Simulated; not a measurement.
# Ge8Y4Ir4, RPBE: a self-consistent calculation at fixed positions

Program: an electronic-structure code (development build), plane waves with its own PAW datasets. The cell is a known structure type with other elements put in, then strained and with its atoms displaced. It was generated, and needn't be a real material.

## Input

Lengths are in Å, energies in eV and positions fractional. Keys for the starting density, mixing and convergence are left out.

```yaml
crystal:
  lattice:
    - [0.008485, 0.001498, 8.941807]
    - [4.254952, 0.002932, 0.004031]
    - [2.128754, 7.987488, -4.467549]
  atoms:
    - { symbol: Ge, position: [0.58789, 0.431275, 0.20081] }
    - { symbol: Ge, position: [0.429825, 0.581019, 0.820726] }
    - { symbol: "Y", position: [0.700962, 0.791099, 0.418465] }
    - { symbol: "Y", position: [0.276056, 0.248808, 0.559379] }
    - { symbol: Ge, position: [0.632066, 0.230886, 0.584613] }
    - { symbol: Ge, position: [0.028013, 0.748802, 0.40102] }
    - { symbol: Ge, position: [0.349893, 0.752198, 0.414338] }
    - { symbol: Ge, position: [0.952781, 0.153002, 0.578009] }
    - { symbol: Ir, position: [0.383172, 0.377808, 0.27823] }
    - { symbol: Ir, position: [0.093368, 0.646279, 0.70486] }
    - { symbol: Ir, position: [0.62108, 0.650184, 0.712741] }
    - { symbol: Ir, position: [0.89118, 0.344703, 0.275626] }
    - { symbol: Ge, position: [0.074922, 0.437362, 0.113201] }
    - { symbol: Ge, position: [0.911537, 0.579337, 0.845789] }
    - { symbol: "Y", position: [0.282518, 0.032979, 0.011572] }
    - { symbol: "Y", position: [0.751537, 0.015765, 0.995587] }
kpoints:
  mp_grid: { grid: [3, 5, 3], shift: [0.5, 0.5, 0.0] }
magnetization:
  spin_polarized: false
scf:
  occupations: { method: fermi_dirac }
  lower_state_search: "off"
hamiltonian:
  pseudopotentials: { kind: paw }
  xc: rpbe
basis:
  ecutwfc: 420
```

## Result

- Free energy: -97630.4864 eV per cell, -6101.9054 eV per atom (its zero depends on the PAW datasets)
- Energy extrapolated to zero smearing: -97630.3956 eV per cell
- Valence electrons: 224
- k-points at the start of the run: 23
- Spin: not polarised

Electrons near each atom are the smooth valence density's integral over a sphere (radii in Å: Ge 1.40, Y 1.40, Ir 1.40). The spheres may overlap, only waves up to 11 Å⁻¹ are summed, and the values aren't ionic charges.

| Atom | Electrons |
|---|---|
| Ge 1 | 13.42 |
| Ge 2 | 13.11 |
| Y 3 | 9.12 |
| Y 4 | 9.13 |
| Ge 5 | 13.31 |
| Ge 6 | 13.38 |
| Ge 7 | 13.29 |
| Ge 8 | 13.41 |
| Ir 9 | 16.34 |
| Ir 10 | 16.20 |
| Ir 11 | 16.39 |
| Ir 12 | 16.23 |
| Ge 13 | 13.32 |
| Ge 14 | 13.54 |
| Y 15 | 8.77 |
| Y 16 | 8.77 |

Long-wave Fourier components of the smooth valence density, as the integral over the cell of the density times exp(-iG·r), in electrons:

| h k l | d, Å | Re | Im |
|---|---|---|---|
| 0 0 1 | 7.987 | -29.3 | -2.21 |
| 1 0 0 | 7.804 | 4.52 | 4.24 |
| 1 0 -1 | 7.801 | 7.73 | -1.66 |
| 1 0 1 | 4.575 | -6.62 | 0.57 |
| 1 0 -2 | 4.574 | 5.92 | -3.29 |
| 2 0 -1 | 4.471 | -26.1 | 1.00 |
| 0 1 1 | 4.113 | -36.1 | -0.47 |
| 0 1 0 | 4.110 | -48.2 | 2.63 |
| 0 0 2 | 3.993 | -20.8 | -0.53 |
| 2 0 0 | 3.902 | 22.4 | 3.20 |
| 2 0 -2 | 3.901 | 23.2 | 0.30 |
| 1 1 0 | 3.845 | 10.4 | 5.31 |
| 1 -1 -1 | 3.839 | 0.41 | -3.12 |
| 1 1 1 | 3.466 | -17.2 | -8.71 |

This state isn't known to be the ground state.
